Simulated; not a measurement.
# K4Fe8S12, r2SCAN: a self-consistent calculation at fixed positions

Program: an electronic-structure code (development build), plane waves with its own PAW datasets. The cell is strained, with displaced atoms. It was generated, and needn't be a real material.

## Input

Lengths are in Å, energies in eV and positions fractional. Keys for the starting density, mixing and convergence are left out.

```yaml
crystal:
  lattice:
    - [4.551259, 5.543298, 0.031439]
    - [4.444352, -5.486495, -5.383821]
    - [-4.517088, 5.484245, -5.442133]
  atoms:
    - { symbol: K, position: [0.649935, 0.519403, 0.206647] }
    - { symbol: K, position: [0.638158, 0.019425, 0.73872] }
    - { symbol: K, position: [0.361232, 0.989459, 0.328985] }
    - { symbol: K, position: [0.307913, 0.455435, 0.785265] }
    - { symbol: Fe, position: [0.845405, 0.95106, 0.082348] }
    - { symbol: Fe, position: [0.871667, 0.431076, 0.583695] }
    - { symbol: Fe, position: [0.157778, 0.304103, 0.171917] }
    - { symbol: Fe, position: [0.131731, 0.846101, 0.69227] }
    - { symbol: Fe, position: [0.146662, 0.586925, 0.400362] }
    - { symbol: Fe, position: [0.140966, 0.062281, 0.912868] }
    - { symbol: Fe, position: [0.866639, 0.176402, 0.32846] }
    - { symbol: Fe, position: [0.859316, 0.650254, 0.822052] }
    - { symbol: S, position: [0.093997, 0.33675, 0.413391] }
    - { symbol: S, position: [0.141624, 0.801645, 0.966872] }
    - { symbol: S, position: [0.867499, 0.180658, 0.073623] }
    - { symbol: S, position: [0.863543, 0.66961, 0.566432] }
    - { symbol: S, position: [0.617413, 0.276554, 0.456264] }
    - { symbol: S, position: [0.61022, 0.809758, 0.948229] }
    - { symbol: S, position: [0.378824, 0.206679, 0.073724] }
    - { symbol: S, position: [0.429819, 0.695749, 0.521101] }
    - { symbol: S, position: [0.828654, 0.934958, 0.343533] }
    - { symbol: S, position: [0.81703, 0.403283, 0.83517] }
    - { symbol: S, position: [0.189532, 0.553015, 0.161151] }
    - { symbol: S, position: [0.134612, 0.069844, 0.680658] }
kpoints:
  mp_grid: { grid: [3, 2, 2], shift: [0.0, 0.0, 0.0] }
magnetization:
  spin_polarized: false
scf:
  occupations: { method: fermi_dirac, width: 0.0149 }
  lower_state_search: "off"
hamiltonian:
  pseudopotentials: { kind: paw }
  xc: r2scan
basis:
  ecutwfc: 500
```

## Result

- Free energy: -52933.3935 eV per cell, -2205.5581 eV per atom (its zero depends on the PAW datasets)
- Energy extrapolated to zero smearing: -52933.3857 eV per cell
- Valence electrons: 236
- k-points at the start of the run: 8
- Spin: not polarised

Electrons near each atom are the smooth valence density's integral over a sphere (radii in Å: K 1.40, Fe 1.40, S 1.32). The spheres may overlap, only waves up to 11 Å⁻¹ are summed, and the values aren't ionic charges.

| Atom | Electrons |
|---|---|
| K 1 | 7.81 |
| K 2 | 7.83 |
| K 3 | 7.82 |
| K 4 | 7.80 |
| Fe 5 | 16.01 |
| Fe 6 | 16.12 |
| Fe 7 | 16.66 |
| Fe 8 | 15.81 |
| Fe 9 | 15.97 |
| Fe 10 | 15.92 |
| Fe 11 | 16.44 |
| Fe 12 | 15.71 |
| S 13 | 5.90 |
| S 14 | 5.14 |
| S 15 | 5.57 |
| S 16 | 5.40 |
| S 17 | 5.35 |
| S 18 | 5.27 |
| S 19 | 5.63 |
| S 20 | 5.14 |
| S 21 | 5.30 |
| S 22 | 5.33 |
| S 23 | 5.46 |
| S 24 | 5.60 |

Long-wave Fourier components of the smooth valence density, as the integral over the cell of the density times exp(-iG·r), in electrons:

| h k l | d, Å | Re | Im |
|---|---|---|---|
| 0 0 1 | 8.580 | 1.74 | -1.61 |
| 0 1 0 | 8.496 | 3.12 | -5.98 |
| 1 0 0 | 7.031 | 65.2 | 0.30 |
| 0 1 -1 | 6.944 | 64.5 | -2.87 |
| 1 -1 0 | 5.796 | -0.89 | 3.23 |
| 1 0 1 | 5.769 | -2.46 | 1.64 |
| 1 -1 1 | 5.514 | 102 | 0.39 |
| 0 1 1 | 5.413 | -3.97 | -1.03 |
| 1 0 -1 | 5.159 | 2.05 | -5.88 |
| 1 1 0 | 5.103 | -0.82 | -3.35 |
| 1 1 -1 | 4.515 | -19.1 | 5.89 |
| 1 -1 -1 | 4.311 | -1.12 | 2.56 |
| 0 0 2 | 4.290 | -14.8 | 7.06 |
| 0 1 -2 | 4.272 | 6.59 | 0.92 |

This state isn't known to be the ground state. Spin polarisation was switched off, and a magnetic state may lie much lower.
